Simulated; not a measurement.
# LaPt3, HSE06 with spin-orbit coupling: a self-consistent calculation at fixed positions

Program: an electronic-structure code (development build), plane waves with its own PAW datasets. The cell is a known structure type with other elements put in, at an estimated volume. It was generated, and needn't be a real material.

## Input

Lengths are in Å, energies in eV and positions fractional. Keys for the starting density, mixing and convergence are left out.

```yaml
crystal:
  lattice:
    - [4.169153, 0.0, 0.0]
    - [0.0, 4.169153, 0.0]
    - [0.0, 0.0, 4.169153]
  atoms:
    - { symbol: La, position: [0.0, 0.0, 0.0] }
    - { symbol: Pt, position: [0.0, 0.5, 0.5] }
    - { symbol: Pt, position: [0.5, 0.0, 0.5] }
    - { symbol: Pt, position: [0.5, 0.5, 0.0] }
kpoints:
  mp_grid: { grid: [3, 3, 3], shift: [0, 0, 0] }
magnetization:
  noncollinear: true
  spin_orbit: true
scf:
  occupations: { method: fermi_dirac }
hamiltonian:
  pseudopotentials: { kind: paw_fr }
  xc: hse06
basis:
  ecutwfc: 420
```

## Result

The hybrid ran on the mesh above. Its free energy and density were then corrected to a 4×4×4 mesh, by adding the change that a PBE run showed between the two meshes.

- Free energy: -43867.3417 eV per cell, -10966.8354 eV per atom (its zero depends on the PAW datasets)
- Valence electrons: 65
- k-points at the start of the run: 4
- Spin: spinor wavefunctions, with every site's spin moment under 0.01 μB

Electrons near each atom are the smooth valence density's integral over a sphere (radii in Å: La 1.40, Pt 1.40). The spheres may overlap, only waves up to 11 Å⁻¹ are summed, and the values aren't ionic charges.

| Atom | Electrons |
|---|---|
| La 1 | 8.45 |
| Pt 2 | 17.01 |
| Pt 3 | 17.01 |
| Pt 4 | 17.01 |

Long-wave Fourier components of the smooth valence density, as its integral over the cell times exp(-iG·r), in electrons:

| h k l | d, Å | Re | Im |
|---|---|---|---|
| 0 0 1 | 4.169 | -7.46 | 0.00 |
| 0 1 0 | 4.169 | -7.46 | 0.00 |
| 1 0 0 | 4.169 | -7.46 | 0.00 |
| 0 1 1 | 2.948 | -6.82 | 0.00 |
| 0 1 -1 | 2.948 | -6.82 | 0.00 |
| 1 0 1 | 2.948 | -6.82 | 0.00 |
| 1 0 -1 | 2.948 | -6.82 | 0.00 |
| 1 1 0 | 2.948 | -6.82 | 0.00 |
| 1 -1 0 | 2.948 | -6.82 | 0.00 |
| 1 1 1 | 2.407 | 27.9 | 0.00 |
| 1 1 -1 | 2.407 | 27.9 | 0.00 |
| 1 -1 1 | 2.407 | 27.9 | 0.00 |
| 1 -1 -1 | 2.407 | 27.9 | 0.00 |
| 0 0 2 | 2.085 | 22.1 | 0.00 |

This state isn't known to be the ground state.
